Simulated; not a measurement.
# Fe4P4O12, PBE +U: a self-consistent calculation at fixed positions

Program: an electronic-structure code (development build), plane waves with its own PAW datasets. The cell is a known structure type with other elements put in, at an estimated volume. It was generated, and needn't be a real material.

## Input

Lengths are in Å, energies in eV and positions fractional. Keys for the starting density, mixing and convergence are left out.

```yaml
crystal:
  lattice:
    - [4.89533376, 0.0, 0.0]
    - [-2.44766638, 4.23949103, 0.0]
    - [-4.89533276, 2.82632803, 9.66873195]
  atoms:
    - { symbol: Fe, position: [0.0, 0.0, 0.0], spin: 4.0 }
    - { symbol: Fe, position: [0.0, 0.0, 0.5], spin: 4.0 }
    - { symbol: Fe, position: [0.5, 0.5, 0.25], spin: -4.0 }
    - { symbol: Fe, position: [0.5, 0.5, 0.75], spin: -4.0 }
    - { symbol: P, position: [0.25, 0.75, 0.375] }
    - { symbol: P, position: [0.25, 0.75, 0.875] }
    - { symbol: P, position: [0.75, 0.25, 0.125] }
    - { symbol: P, position: [0.75, 0.25, 0.625] }
    - { symbol: O, position: [0.53, 0.75, 0.375] }
    - { symbol: O, position: [0.53, 0.75, 0.875] }
    - { symbol: O, position: [0.25, 0.03, 0.375] }
    - { symbol: O, position: [0.25, 0.03, 0.875] }
    - { symbol: O, position: [0.97, 0.47, 0.375] }
    - { symbol: O, position: [0.97, 0.47, 0.875] }
    - { symbol: O, position: [0.47, 0.25, 0.125] }
    - { symbol: O, position: [0.47, 0.25, 0.625] }
    - { symbol: O, position: [0.75, 0.97, 0.125] }
    - { symbol: O, position: [0.75, 0.97, 0.625] }
    - { symbol: O, position: [0.03, 0.53, 0.125] }
    - { symbol: O, position: [0.03, 0.53, 0.625] }
kpoints:
  mp_grid: { grid: [5, 5, 2], shift: [0.5, 0.5, 0.0] }
magnetization:
  spin_polarized: true
scf:
  occupations: { method: fermi_dirac }
hamiltonian:
  pseudopotentials: { kind: paw }
  xc: pbe
  hubbard:
    projectors: all-electron-ortho-atomic
    sites: [{ species: Fe, l: d, u_eff: 4.98 }]
basis:
  ecutwfc: 420
```

## Result

- Free energy: -27732.2611 eV per cell, -1386.6131 eV per atom (its zero depends on the PAW datasets)
- Energy extrapolated to zero smearing: -27732.2301 eV per cell
- Valence electrons: 156
- k-points at the start of the run: 26 (the crystal's symmetry wasn't imposed)
- Spin: collinear
- Total spin moment of the cell: about 0.0 μB

Electrons near each atom are the smooth valence density's integral over a sphere (radii in Å: Fe 1.40, P 1.39, O 0.95). The spheres may overlap, only waves up to 11 Å⁻¹ are summed, and the values aren't ionic charges. The spin moments are the program's own, from other spheres that don't overlap.

| Atom | Electrons | Spin moment, μB |
|---|---|---|
| Fe 1 | 15.64 | 2.66 |
| Fe 2 | 15.64 | 2.66 |
| Fe 3 | 15.64 | -2.66 |
| Fe 4 | 15.64 | -2.66 |
| P 5 | 11.23 | 0.00 |
| P 6 | 11.23 | 0.00 |
| P 7 | 11.23 | 0.00 |
| P 8 | 11.23 | 0.00 |
| O 9 | 6.10 | 0.00 |
| O 10 | 6.10 | 0.00 |
| O 11 | 6.10 | 0.00 |
| O 12 | 6.10 | 0.00 |
| O 13 | 6.10 | 0.00 |
| O 14 | 6.10 | 0.00 |
| O 15 | 6.10 | 0.00 |
| O 16 | 6.10 | 0.00 |
| O 17 | 6.10 | 0.00 |
| O 18 | 6.10 | 0.00 |
| O 19 | 6.10 | 0.00 |
| O 20 | 6.10 | 0.00 |

Long-wave Fourier components of the smooth valence density, as its integral over the cell times exp(-iG·r), in electrons:

| h k l | d, Å | Re | Im |
|---|---|---|---|
| 0 1 0 | 4.069 | 0.04 | 0.00 |
| 1 0 0 | 4.069 | -0.04 | 0.00 |
| 0 1 2 | 3.660 | 29.3 | 0.00 |
| 1 0 -2 | 3.660 | 29.3 | 0.00 |
| 1 -1 0 | 3.660 | 29.3 | 0.00 |
| 0 1 -2 | 2.756 | 60.0 | 0.00 |
| 1 0 2 | 2.756 | 60.0 | 0.00 |
| 1 -1 -4 | 2.756 | 60.3 | 0.00 |
| 1 1 0 | 2.448 | 24.2 | 0.00 |
| 1 -2 -2 | 2.448 | 24.1 | 0.00 |
| 2 -1 -2 | 2.448 | 24.1 | 0.00 |
| 0 0 4 | 2.417 | -9.75 | 0.00 |
| 0 1 4 | 2.394 | 0.23 | 0.00 |
| 1 0 -4 | 2.394 | -0.23 | 0.00 |

This state isn't known to be the ground state.
